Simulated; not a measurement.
# CeSi2Cr2C, r2SCAN: a self-consistent calculation at fixed positions

Program: an electronic-structure code (development build), plane waves with its own PAW datasets. The cell is strained, with displaced atoms. It was generated, and needn't be a real material.

## Input

Lengths are in Å, energies in eV and positions fractional. Keys for the starting density, mixing and convergence are left out.

```yaml
crystal:
  lattice:
    - [4.02763, 0.056585, -0.02847]
    - [0.056585, 3.747566, -0.136293]
    - [-0.037498, -0.179518, 5.297291]
  atoms:
    - { symbol: Ce, position: [0.995108, 0.020882, 0.007997], spin: 1.0 }
    - { symbol: Si, position: [0.556413, 0.492277, 0.219633] }
    - { symbol: Si, position: [0.481025, 0.513463, 0.775831] }
    - { symbol: Cr, position: [0.999447, 0.49192, 0.493726], spin: 3.0 }
    - { symbol: Cr, position: [0.463053, 0.012145, 0.535396], spin: 3.0 }
    - { symbol: C, position: [0.982379, 0.005606, 0.523163] }
kpoints:
  mp_grid: { grid: [5, 5, 4], shift: [0.5, 0.0, 0.5] }
magnetization:
  spin_polarized: true
scf:
  occupations: { method: fermi_dirac }
hamiltonian:
  pseudopotentials: { kind: paw }
  xc: r2scan
basis:
  ecutwfc: 500
```

## Result

- Free energy: -14886.2635 eV per cell, -2481.0439 eV per atom (its zero depends on the PAW datasets)
- Energy extrapolated to zero smearing: -14886.1806 eV per cell
- Valence electrons: 52
- k-points at the start of the run: 50
- Spin: collinear
- Total spin moment of the cell: about 2.4 μB

Electrons near each atom are the smooth valence density's integral over a sphere (radii in Å: Ce 1.40, Si 1.40, Cr 1.40, C 1.06). The spheres may overlap, only waves up to 11 Å⁻¹ are summed, and the values aren't ionic charges. The spin moments are the program's own, from other spheres that don't overlap.

| Atom | Electrons | Spin moment, μB |
|---|---|---|
| Ce 1 | 9.52 | -0.04 |
| Si 2 | 3.83 | -0.04 |
| Si 3 | 4.00 | -0.04 |
| Cr 4 | 14.46 | 0.84 |
| Cr 5 | 14.27 | 1.29 |
| C 6 | 4.10 | -0.13 |

Long-wave Fourier components of the smooth valence density, as its integral over the cell times exp(-iG·r), in electrons:

| h k l | d, Å | Re | Im |
|---|---|---|---|
| 0 0 1 | 5.287 | -17.8 | 2.28 |
| 1 0 0 | 4.026 | 6.22 | -1.51 |
| 0 1 0 | 3.740 | 5.45 | -2.26 |
| 1 0 -1 | 3.223 | 0.53 | 4.68 |
| 1 0 1 | 3.184 | 2.71 | -0.37 |
| 0 1 -1 | 3.159 | 2.31 | -2.00 |
| 0 1 1 | 2.957 | 1.89 | 3.25 |
| 1 1 0 | 2.780 | -10.1 | -2.37 |
| 1 -1 0 | 2.702 | -9.95 | -1.53 |
| 0 0 2 | 2.643 | 20.3 | -4.02 |
| 1 1 -1 | 2.524 | 17.7 | 2.57 |
| 1 -1 1 | 2.448 | 16.9 | 0.99 |
| 1 1 1 | 2.401 | 16.6 | -0.05 |
| 1 -1 -1 | 2.366 | 15.7 | 3.26 |

This state isn't known to be the ground state. An open f shell has many self-consistent states, and a run often ends in a higher one.
